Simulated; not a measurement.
# Co2Cl2O2, a composed functional: a self-consistent calculation at fixed positions

Program: an electronic-structure code (development build), plane waves with its own PAW datasets. The cell is a known structure type with other elements put in, at an estimated volume. It was generated, and needn't be a real material.

## Input

Lengths are in Å, energies in eV and positions fractional. Keys for the starting density, mixing and convergence are left out.

```yaml
crystal:
  lattice:
    - [3.67474924, 0.0, 0.0]
    - [0.0, 3.27721631, 0.0]
    - [0.0, 0.0, 7.78581336]
  atoms:
    - { symbol: Co, position: [0.0, 0.5, 0.122] }
    - { symbol: Co, position: [0.5, 0.0, 0.878] }
    - { symbol: Cl, position: [0.0, 0.0, 0.32] }
    - { symbol: Cl, position: [0.5, 0.5, 0.68] }
    - { symbol: O, position: [0.0, 0.0, 0.935] }
    - { symbol: O, position: [0.5, 0.5, 0.065] }
kpoints:
  mp_grid: { grid: [3, 4, 2], shift: [0, 0, 0] }
magnetization:
  spin_polarized: false
scf:
  occupations: { method: fermi_dirac }
hamiltonian:
  pseudopotentials: { kind: paw }
  xc:
    exchange: pbe
    correlation: pbe
    exx: { coeff: 0.444, omega: 0.263 }
basis:
  ecutwfc: 420
```

## Result

The hybrid ran on the mesh above. Its free energy and density were then corrected to a 5×6×3 mesh, by adding the change that a PBE run showed between the two meshes.

- Free energy: -13542.2481 eV per cell, -2257.0413 eV per atom (its zero depends on the PAW datasets)
- Valence electrons: 60
- k-points at the start of the run: 12
- Spin: not polarised

Electrons near each atom are the smooth valence density's integral over a sphere (radii in Å: Co 1.39, Cl 1.28, O 0.95). The spheres may overlap, only waves up to 11 Å⁻¹ are summed, and the values aren't ionic charges.

| Atom | Electrons |
|---|---|
| Co 1 | 16.97 |
| Co 2 | 16.97 |
| Cl 3 | 6.28 |
| Cl 4 | 6.28 |
| O 5 | 5.73 |
| O 6 | 5.73 |

Long-wave Fourier components of the smooth valence density, as its integral over the cell times exp(-iG·r), in electrons:

| h k l | d, Å | Re | Im |
|---|---|---|---|
| 0 0 1 | 7.786 | 28.2 | 0.00 |
| 0 0 2 | 3.893 | 1.97 | 0.00 |
| 1 0 1 | 3.323 | 0.00 | -21.3 |
| 1 0 -1 | 3.323 | 0.00 | 21.3 |
| 0 1 1 | 3.021 | 0.00 | 14.3 |
| 0 1 -1 | 3.021 | 0.00 | -14.3 |
| 1 0 2 | 2.672 | 0.00 | -12.9 |
| 1 0 -2 | 2.672 | 0.00 | 12.9 |
| 0 0 3 | 2.595 | -7.26 | 0.00 |
| 0 1 2 | 2.507 | 0.00 | 32.1 |
| 0 1 -2 | 2.507 | 0.00 | -32.1 |
| 1 1 0 | 2.446 | -9.54 | 0.00 |
| 1 -1 0 | 2.446 | -9.54 | 0.00 |
| 1 1 1 | 2.333 | -10.5 | 0.00 |

This state isn't known to be the ground state.
